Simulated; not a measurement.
# O10Sr2CsTa3, r2SCAN: a self-consistent calculation at fixed positions

Program: an electronic-structure code (development build), plane waves with its own PAW datasets. The cell is strained, with displaced atoms. It was generated, and needn't be a real material.

## Input

Lengths are in Å, energies in eV and positions fractional. Keys for the starting density, mixing and convergence are left out.

```yaml
crystal:
  lattice:
    - [4.00402417, -0.02937239, 0.00076498]
    - [-0.02937239, 3.96460431, 0.02753937]
    - [0.00304811, 0.109733, 15.84104024]
  atoms:
    - { symbol: O, position: [0.00121135, 0.50531444, 0.26051236] }
    - { symbol: O, position: [0.49295961, 0.98684664, 0.25996373] }
    - { symbol: O, position: [0.00614999, 0.49065686, 0.74488753] }
    - { symbol: O, position: [0.45826572, 0.99371417, 0.74114377] }
    - { symbol: Sr, position: [0.48637453, 0.53970441, 0.1422114] }
    - { symbol: Sr, position: [0.48474847, 0.50686705, 0.85087608] }
    - { symbol: O, position: [0.98130532, 0.01616778, 0.39475481] }
    - { symbol: O, position: [0.00999842, 0.99421968, 0.60385041] }
    - { symbol: Cs, position: [0.5208285, 0.49288065, 0.50131779] }
    - { symbol: Ta, position: [0.00951674, 0.00816558, 0.29282186] }
    - { symbol: Ta, position: [0.02738062, 0.99495924, 0.72138619] }
    - { symbol: O, position: [0.00399016, 0.01654909, 0.12386046] }
    - { symbol: O, position: [0.99275425, 0.00161028, 0.8749676] }
    - { symbol: O, position: [0.9910811, 0.48436727, 0.99707355] }
    - { symbol: O, position: [0.50755889, 0.98197591, 0.99804896] }
    - { symbol: Ta, position: [0.05662241, 0.01180269, 0.00257371] }
kpoints:
  mp_grid: { grid: [5, 5, 2], shift: [0.0, 0.5, 0.0] }
magnetization:
  spin_polarized: false
scf:
  occupations: { method: fermi_dirac }
  lower_state_search: "off"
hamiltonian:
  pseudopotentials: { kind: paw }
  xc: r2scan
basis:
  ecutwfc: 500
```

## Result

- Free energy: -48337.9716 eV per cell, -3021.1232 eV per atom (its zero depends on the PAW datasets)
- Energy extrapolated to zero smearing: -48337.9716 eV per cell
- Valence electrons: 128
- k-points at the start of the run: 26
- Spin: not polarised

Electrons near each atom are the smooth valence density's integral over a sphere (radii in Å: O 0.95, Sr 1.40, Cs 1.40, Ta 1.40). The spheres may overlap, only waves up to 11 Å⁻¹ are summed, and the values aren't ionic charges.

| Atom | Electrons |
|---|---|
| O 1 | 5.77 |
| O 2 | 5.76 |
| O 3 | 5.82 |
| O 4 | 5.90 |
| Sr 5 | 7.99 |
| Sr 6 | 8.02 |
| O 7 | 5.98 |
| O 8 | 5.68 |
| Cs 9 | 6.68 |
| Ta 10 | 12.36 |
| Ta 11 | 12.07 |
| O 12 | 5.74 |
| O 13 | 5.72 |
| O 14 | 5.82 |
| O 15 | 5.85 |
| Ta 16 | 12.12 |

Long-wave Fourier components of the smooth valence density, as the integral over the cell of the density times exp(-iG·r), in electrons:

| h k l | d, Å | Re | Im |
|---|---|---|---|
| 0 0 1 | 15.840 | 19.8 | 0.56 |
| 0 0 2 | 7.920 | -14.5 | 1.94 |
| 0 0 3 | 5.280 | 13.7 | -2.25 |
| 1 0 0 | 4.004 | 28.7 | -6.31 |
| 0 1 0 | 3.964 | 29.0 | 0.42 |
| 0 0 4 | 3.960 | 23.5 | -4.03 |
| 1 0 1 | 3.882 | 3.08 | -3.21 |
| 1 0 -1 | 3.881 | -1.97 | -3.29 |
| 0 1 1 | 3.858 | 1.07 | 0.33 |
| 0 1 -1 | 3.833 | 0.65 | 0.88 |
| 1 0 2 | 3.574 | -6.74 | 3.58 |
| 1 0 -2 | 3.572 | -3.44 | 0.60 |
| 0 1 2 | 3.565 | -3.01 | -0.86 |
| 0 1 -2 | 3.525 | -5.95 | -2.12 |

This state isn't known to be the ground state.
